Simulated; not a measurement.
# O4W2F2S2, a composed functional: a self-consistent calculation at fixed positions

Program: an electronic-structure code (development build), plane waves with its own PAW datasets. The cell is a known structure type with other elements put in, at an estimated volume. It was generated, and needn't be a real material.

## Input

Lengths are in Å, energies in eV and positions fractional. Keys for the starting density, mixing and convergence are left out.

```yaml
crystal:
  lattice:
    - [6.415346, 0.0, 0.0]
    - [0.0, 5.218343, 0.0]
    - [-1.307129, 0.0, 4.088387]
  atoms:
    - { symbol: O, position: [0.6891, 0.0363, 0.3323] }
    - { symbol: O, position: [0.3109, 0.5363, 0.6677] }
    - { symbol: O, position: [0.3109, 0.9637, 0.6677] }
    - { symbol: O, position: [0.6891, 0.4637, 0.3323] }
    - { symbol: W, position: [0.2894, 0.25, 0.1517] }
    - { symbol: W, position: [0.7106, 0.75, 0.8483] }
    - { symbol: F, position: [0.8814, 0.25, 0.7818] }
    - { symbol: F, position: [0.1186, 0.75, 0.2182] }
    - { symbol: S, position: [0.8278, 0.25, 0.4245] }
    - { symbol: S, position: [0.1722, 0.75, 0.5755] }
kpoints:
  mp_grid: { grid: [3, 4, 5], shift: [0.0, 0.0, 0.0] }
magnetization:
  spin_polarized: false
scf:
  occupations: { method: fermi_dirac, width: 0.0602 }
  lower_state_search: "off"
hamiltonian:
  pseudopotentials: { kind: paw }
  xc: { exchange: slater, correlation: lda }
total_charge: 1
basis:
  ecutwfc: 420
```

## Result

- Free energy: -25792.9347 eV per cell, -2579.2935 eV per atom (its zero depends on the PAW datasets)
- Energy extrapolated to zero smearing: -25792.8239 eV per cell
- Valence electrons: 77
- k-points at the start of the run: 24
- Spin: not polarised

Electrons near each atom are the smooth valence density's integral over a sphere (radii in Å: O 0.95, W 1.40, F 0.96, S 1.32). The spheres may overlap, only waves up to 11 Å⁻¹ are summed, and the values aren't ionic charges.

| Atom | Electrons |
|---|---|
| O 1 | 5.96 |
| O 2 | 5.96 |
| O 3 | 5.96 |
| O 4 | 5.96 |
| W 5 | 11.75 |
| W 6 | 11.75 |
| F 7 | 6.91 |
| F 8 | 6.91 |
| S 9 | 9.80 |
| S 10 | 9.80 |

Long-wave Fourier components of the smooth valence density, as its integral over the cell times exp(-iG·r), in electrons:

| h k l | d, Å | Re | Im |
|---|---|---|---|
| 0 0 1 | 4.088 | -2.87 | 0.00 |
| 1 0 -1 | 4.009 | 3.55 | 0.00 |
| 1 1 0 | 3.968 | 0.19 | 0.00 |
| 1 -1 0 | 3.968 | -0.19 | 0.00 |
| 0 1 1 | 3.218 | -8.18 | 0.00 |
| 0 1 -1 | 3.218 | 8.18 | 0.00 |
| 1 1 -1 | 3.179 | -24.1 | 0.00 |
| 1 -1 -1 | 3.179 | 24.1 | 0.00 |
| 2 0 0 | 3.055 | -27.3 | 0.00 |
| 1 0 1 | 3.002 | -1.94 | 0.00 |
| 2 0 -1 | 2.909 | 14.3 | 0.00 |
| 2 1 0 | 2.637 | 16.3 | 0.00 |
| 2 -1 0 | 2.637 | -16.3 | 0.00 |
| 0 2 0 | 2.609 | -11.5 | 0.00 |

This state isn't known to be the ground state.
